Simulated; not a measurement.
# Cu4B4N4, LDA with on-site exact exchange: a self-consistent calculation at fixed positions

Program: an electronic-structure code (development build), plane waves with its own PAW datasets. The cell is a known structure type with other elements put in, at an estimated volume. It was generated, and needn't be a real material.

## Input

Lengths are in Å, energies in eV and positions fractional. Keys for the starting density, mixing and convergence are left out.

```yaml
crystal:
  lattice:
    - [1.62716361, 2.8183291, 5.82105439]
    - [-1.62716361, 2.8183291, 0.0]
    - [1.62716361, 2.8183291, -5.82105439]
  atoms:
    - { symbol: Cu, position: [0.29165, 0.3334, 0.04165] }
    - { symbol: Cu, position: [0.79165, 0.3334, 0.54165] }
    - { symbol: Cu, position: [0.2083, 0.6667, 0.4583] }
    - { symbol: Cu, position: [0.7083, 0.6667, 0.9583] }
    - { symbol: B, position: [0.04165, 0.3334, 0.29165] }
    - { symbol: B, position: [0.54165, 0.3334, 0.79165] }
    - { symbol: B, position: [0.4583, 0.6667, 0.2083] }
    - { symbol: B, position: [0.9583, 0.6667, 0.7083] }
    - { symbol: "N", position: [0.0, 0.0, 0.0] }
    - { symbol: "N", position: [0.5, 0.0, 0.5] }
    - { symbol: "N", position: [0.25, 0.0, 0.75] }
    - { symbol: "N", position: [0.75, 0.0, 0.25] }
kpoints:
  mp_grid: { grid: [4, 6, 4], shift: [0.5, 0.5, 0.5] }
magnetization:
  spin_polarized: false
scf:
  occupations: { method: fermi_dirac, width: 0.0559 }
hamiltonian:
  pseudopotentials: { kind: paw }
  xc: lda
  hubbard:
    projectors: all-electron-ortho-atomic
    sites: [{ species: Cu, l: d, exx: { coeff: 0.11 } }]
total_charge: -1
basis:
  ecutwfc: 420
```

## Result

- Free energy: -28265.8357 eV per cell, -2355.4863 eV per atom (its zero depends on the PAW datasets)
- Energy extrapolated to zero smearing: -28265.8135 eV per cell
- Valence electrons: 109
- k-points at the start of the run: 30
- Spin: not polarised

Electrons near each atom are the smooth valence density's integral over a sphere (radii in Å: Cu 1.40, B 1.15, N 1.02). The spheres may overlap, only waves up to 11 Å⁻¹ are summed, and the values aren't ionic charges.

| Atom | Electrons |
|---|---|
| Cu 1 | 19.40 |
| Cu 2 | 19.40 |
| Cu 3 | 19.40 |
| Cu 4 | 19.40 |
| B 5 | 2.95 |
| B 6 | 2.95 |
| B 7 | 2.95 |
| B 8 | 2.95 |
| N 9 | 4.51 |
| N 10 | 4.51 |
| N 11 | 4.51 |
| N 12 | 4.51 |

Eigenvalues of the Hubbard occupation matrices (for one spin):

- Cu 1 3d: 0.92 0.92 0.96 0.97 0.97
- Cu 2 3d: 0.92 0.92 0.96 0.97 0.97
- Cu 3 3d: 0.92 0.92 0.96 0.97 0.97
- Cu 4 3d: 0.92 0.92 0.96 0.97 0.97

Long-wave Fourier components of the smooth valence density, as its integral over the cell times exp(-iG·r), in electrons:

| h k l | d, Å | Re | Im |
|---|---|---|---|
| 2 0 -2 | 2.910 | -49.5 | 0.00 |
| 0 1 0 | 2.818 | -18.0 | 0.01 |
| 1 0 1 | 2.818 | -18.0 | -0.01 |
| 1 1 1 | 2.818 | -18.0 | 0.00 |
| 0 0 2 | 2.537 | 42.9 | 0.01 |
| 1 1 -1 | 2.537 | -42.9 | 0.01 |
| 1 -1 -1 | 2.537 | 42.9 | 0.01 |
| 2 0 0 | 2.537 | -42.9 | -0.01 |
| 0 1 2 | 2.537 | -42.9 | 0.00 |
| 2 1 0 | 2.537 | 42.9 | 0.00 |
| 1 0 -3 | 2.025 | 32.0 | -0.01 |
| 2 1 -2 | 2.025 | 32.0 | -0.01 |
| 2 -1 -2 | 2.025 | 32.0 | 0.01 |
| 3 0 -1 | 2.025 | 32.0 | 0.01 |

This state isn't known to be the ground state.
